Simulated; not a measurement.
# O8Li2B2, PBE: a self-consistent calculation at fixed positions

Program: an electronic-structure code (development build), plane waves with its own PAW datasets. The cell is a known structure type with other elements put in, at an estimated volume. It was generated, and needn't be a real material.

## Input

Lengths are in Å, energies in eV and positions fractional. Keys for the starting density, mixing and convergence are left out.

```yaml
crystal:
  lattice:
    - [-3.03737, 3.03737, 2.681959]
    - [3.03737, -3.03737, 2.681959]
    - [3.03737, 3.03737, -2.681959]
  atoms:
    - { symbol: O, position: [0.49, 0.32, 0.17] }
    - { symbol: O, position: [0.07, 0.4, 0.33] }
    - { symbol: O, position: [0.15, 0.32, 0.83] }
    - { symbol: O, position: [0.07, 0.74, 0.67] }
    - { symbol: O, position: [0.26, 0.93, 0.33] }
    - { symbol: O, position: [0.68, 0.51, 0.83] }
    - { symbol: O, position: [0.6, 0.93, 0.67] }
    - { symbol: O, position: [0.68, 0.85, 0.17] }
    - { symbol: Li, position: [0.0, 0.0, 0.0] }
    - { symbol: Li, position: [0.75, 0.25, 0.5] }
    - { symbol: B, position: [0.5, 0.5, 0.0] }
    - { symbol: B, position: [0.25, 0.75, 0.5] }
kpoints:
  mp_grid: { grid: [5, 5, 4], shift: [0.0, 0.0, 0.5] }
magnetization:
  spin_polarized: false
scf:
  occupations: { method: fermi_dirac, width: 0.0115 }
  lower_state_search: "off"
hamiltonian:
  pseudopotentials: { kind: paw }
  xc: pbe
basis:
  ecutwfc: 420
```

## Result

- Free energy: -5247.9434 eV per cell, -437.3286 eV per atom (its zero depends on the PAW datasets)
- Energy extrapolated to zero smearing: -5247.9410 eV per cell
- Valence electrons: 60
- k-points at the start of the run: 30
- Spin: not polarised

Electrons near each atom are the smooth valence density's integral over a sphere (radii in Å: O 0.95, Li 1.40, B 1.15). The spheres may overlap, only waves up to 11 Å⁻¹ are summed, and the values aren't ionic charges.

| Atom | Electrons |
|---|---|
| O 1 | 5.58 |
| O 2 | 5.58 |
| O 3 | 5.58 |
| O 4 | 5.58 |
| O 5 | 5.58 |
| O 6 | 5.58 |
| O 7 | 5.58 |
| O 8 | 5.58 |
| Li 9 | 4.05 |
| Li 10 | 4.05 |
| B 11 | 5.89 |
| B 12 | 5.89 |

Long-wave Fourier components of the smooth valence density, as its integral over the cell times exp(-iG·r), in electrons:

| h k l | d, Å | Re | Im |
|---|---|---|---|
| 0 1 0 | 4.021 | -1.18 | 1.18 |
| 0 1 -1 | 4.021 | -1.18 | -1.18 |
| 1 0 0 | 4.021 | -1.18 | -1.18 |
| 1 0 -1 | 4.021 | -1.18 | 1.18 |
| 1 -1 1 | 3.037 | 14.2 | 0.00 |
| 1 -1 -1 | 3.037 | 14.2 | 0.00 |
| 0 1 1 | 2.424 | -5.86 | -5.86 |
| 0 1 -2 | 2.424 | -5.86 | 5.86 |
| 1 0 1 | 2.424 | -5.86 | 5.86 |
| 1 0 -2 | 2.424 | -5.86 | -5.86 |
| 1 -2 0 | 2.424 | -5.86 | 5.86 |
| 1 -2 1 | 2.424 | -5.86 | -5.86 |
| 2 -1 0 | 2.424 | -5.86 | 5.86 |
| 2 -1 -1 | 2.424 | -5.86 | -5.86 |

This state isn't known to be the ground state.
